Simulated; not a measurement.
# PbF2, PBE: a self-consistent calculation at fixed positions

Program: an electronic-structure code (development build), plane waves with its own PAW datasets. The cell is a known structure type with other elements put in, at an estimated volume. It was generated, and needn't be a real material.

## Input

Lengths are in Å, energies in eV and positions fractional. Keys for the starting density, mixing and convergence are left out.

```yaml
crystal:
  lattice:
    - [0.0, 2.863179, 2.863179]
    - [2.863179, 0.0, 2.863179]
    - [2.863179, 2.863179, 0.0]
  atoms:
    - { symbol: Pb, position: [0.0, 0.0, 0.0] }
    - { symbol: F, position: [0.25, 0.25, 0.25] }
    - { symbol: F, position: [0.75, 0.75, 0.75] }
kpoints:
  mp_grid: { grid: [5, 5, 5], shift: [0.0, 0.0, 0.0] }
magnetization:
  spin_polarized: false
scf:
  occupations: { method: fermi_dirac, width: 0.0103 }
  lower_state_search: "off"
hamiltonian:
  pseudopotentials: { kind: paw }
  xc: pbe
basis:
  ecutwfc: 420
```

## Result

- Free energy: -13524.4593 eV per cell, -4508.1531 eV per atom (its zero depends on the PAW datasets)
- Energy extrapolated to zero smearing: -13524.4593 eV per cell
- Valence electrons: 28
- k-points at the start of the run: 10
- Spin: not polarised

Electrons near each atom are the smooth valence density's integral over a sphere (radii in Å: Pb 1.40, F 0.96). The spheres may overlap, only waves up to 11 Å⁻¹ are summed, and the values aren't ionic charges.

| Atom | Electrons |
|---|---|
| Pb 1 | 11.84 |
| F 2 | 6.71 |
| F 3 | 6.71 |

Long-wave Fourier components of the smooth valence density, as its integral over the cell times exp(-iG·r), in electrons:

| h k l | d, Å | Re | Im |
|---|---|---|---|
| 0 0 1 | 3.306 | 8.21 | 0.00 |
| 0 1 0 | 3.306 | 8.21 | 0.00 |
| 1 0 0 | 3.306 | 8.21 | 0.00 |
| 1 1 1 | 3.306 | 8.21 | 0.00 |
| 0 1 1 | 2.863 | -3.64 | 0.00 |
| 1 0 1 | 2.863 | -3.64 | 0.00 |
| 1 1 0 | 2.863 | -3.64 | 0.00 |
| 0 1 -1 | 2.025 | 12.5 | 0.00 |
| 1 0 -1 | 2.025 | 12.5 | 0.00 |
| 1 1 2 | 2.025 | 12.5 | 0.00 |
| 1 -1 0 | 2.025 | 12.5 | 0.00 |
| 1 2 1 | 2.025 | 12.5 | 0.00 |
| 2 1 1 | 2.025 | 12.5 | 0.00 |
| 0 1 2 | 1.727 | 3.21 | 0.00 |

This state isn't known to be the ground state.
